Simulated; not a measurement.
# S8Mo6Er, r2SCAN: a self-consistent calculation at fixed positions

Program: an electronic-structure code (development build), plane waves with its own PAW datasets. The cell is a known structure type with other elements put in, at an estimated volume. It was generated, and needn't be a real material.

## Input

Lengths are in Å, energies in eV and positions fractional. Keys for the starting density, mixing and convergence are left out.

```yaml
crystal:
  lattice:
    - [6.593291, 0.0, 0.0]
    - [0.07203, 6.592896, 0.0]
    - [0.07203, 0.07125, 6.59251]
  atoms:
    - { symbol: S, position: [0.2397, 0.2397, 0.2397] }
    - { symbol: S, position: [0.7603, 0.7603, 0.7603] }
    - { symbol: S, position: [0.3772, 0.1266, 0.7468] }
    - { symbol: S, position: [0.7468, 0.3772, 0.1266] }
    - { symbol: S, position: [0.1266, 0.7468, 0.3772] }
    - { symbol: S, position: [0.6228, 0.8734, 0.2532] }
    - { symbol: S, position: [0.2532, 0.6228, 0.8734] }
    - { symbol: S, position: [0.8734, 0.2532, 0.6228] }
    - { symbol: Mo, position: [0.225, 0.41815, 0.56046] }
    - { symbol: Mo, position: [0.56046, 0.225, 0.41815] }
    - { symbol: Mo, position: [0.41815, 0.56046, 0.225] }
    - { symbol: Mo, position: [0.775, 0.58185, 0.43954] }
    - { symbol: Mo, position: [0.43954, 0.775, 0.58185] }
    - { symbol: Mo, position: [0.58185, 0.43954, 0.775] }
    - { symbol: Er, position: [0.0, 0.0, 0.0] }
kpoints:
  mp_grid: { grid: [3, 3, 3], shift: [0.5, 0.5, 0.5] }
magnetization:
  spin_polarized: false
scf:
  occupations: { method: fermi_dirac, width: 0.019 }
  lower_state_search: standard
hamiltonian:
  pseudopotentials: { kind: paw }
  xc: r2scan
basis:
  ecutwfc: 500
```

## Result

- Free energy: -49164.1141 eV per cell, -3277.6076 eV per atom (its zero depends on the PAW datasets)
- Energy extrapolated to zero smearing: -49164.0894 eV per cell
- Valence electrons: 154
- k-points at the start of the run: 6
- Spin: not polarised

Electrons near each atom are the smooth valence density's integral over a sphere (radii in Å: S 1.32, Mo 1.40, Er 1.40). The spheres may overlap, only waves up to 11 Å⁻¹ are summed, and the values aren't ionic charges.

| Atom | Electrons |
|---|---|
| S 1 | 5.56 |
| S 2 | 5.56 |
| S 3 | 5.50 |
| S 4 | 5.50 |
| S 5 | 5.50 |
| S 6 | 5.50 |
| S 7 | 5.50 |
| S 8 | 5.50 |
| Mo 9 | 12.84 |
| Mo 10 | 12.84 |
| Mo 11 | 12.84 |
| Mo 12 | 12.84 |
| Mo 13 | 12.84 |
| Mo 14 | 12.84 |
| Er 15 | 19.81 |

Long-wave Fourier components of the smooth valence density, as its integral over the cell times exp(-iG·r), in electrons:

| h k l | d, Å | Re | Im |
|---|---|---|---|
| 1 0 0 | 6.593 | -20.1 | 0.00 |
| 0 0 1 | 6.593 | -20.1 | 0.00 |
| 0 1 0 | 6.593 | -20.1 | 0.00 |
| 0 1 1 | 4.687 | 25.6 | 0.00 |
| 1 0 1 | 4.687 | 25.6 | 0.00 |
| 1 1 0 | 4.687 | 25.6 | 0.00 |
| 0 1 -1 | 4.637 | 24.5 | 0.00 |
| 1 0 -1 | 4.637 | 24.5 | 0.00 |
| 1 -1 0 | 4.637 | 24.5 | 0.00 |
| 1 1 1 | 3.848 | 31.0 | 0.00 |
| 1 1 -1 | 3.793 | 21.0 | 0.00 |
| 1 -1 1 | 3.793 | 21.0 | 0.00 |
| 1 -1 -1 | 3.793 | 21.0 | 0.00 |
| 2 0 0 | 3.296 | 8.23 | 0.00 |

This state isn't known to be the ground state.
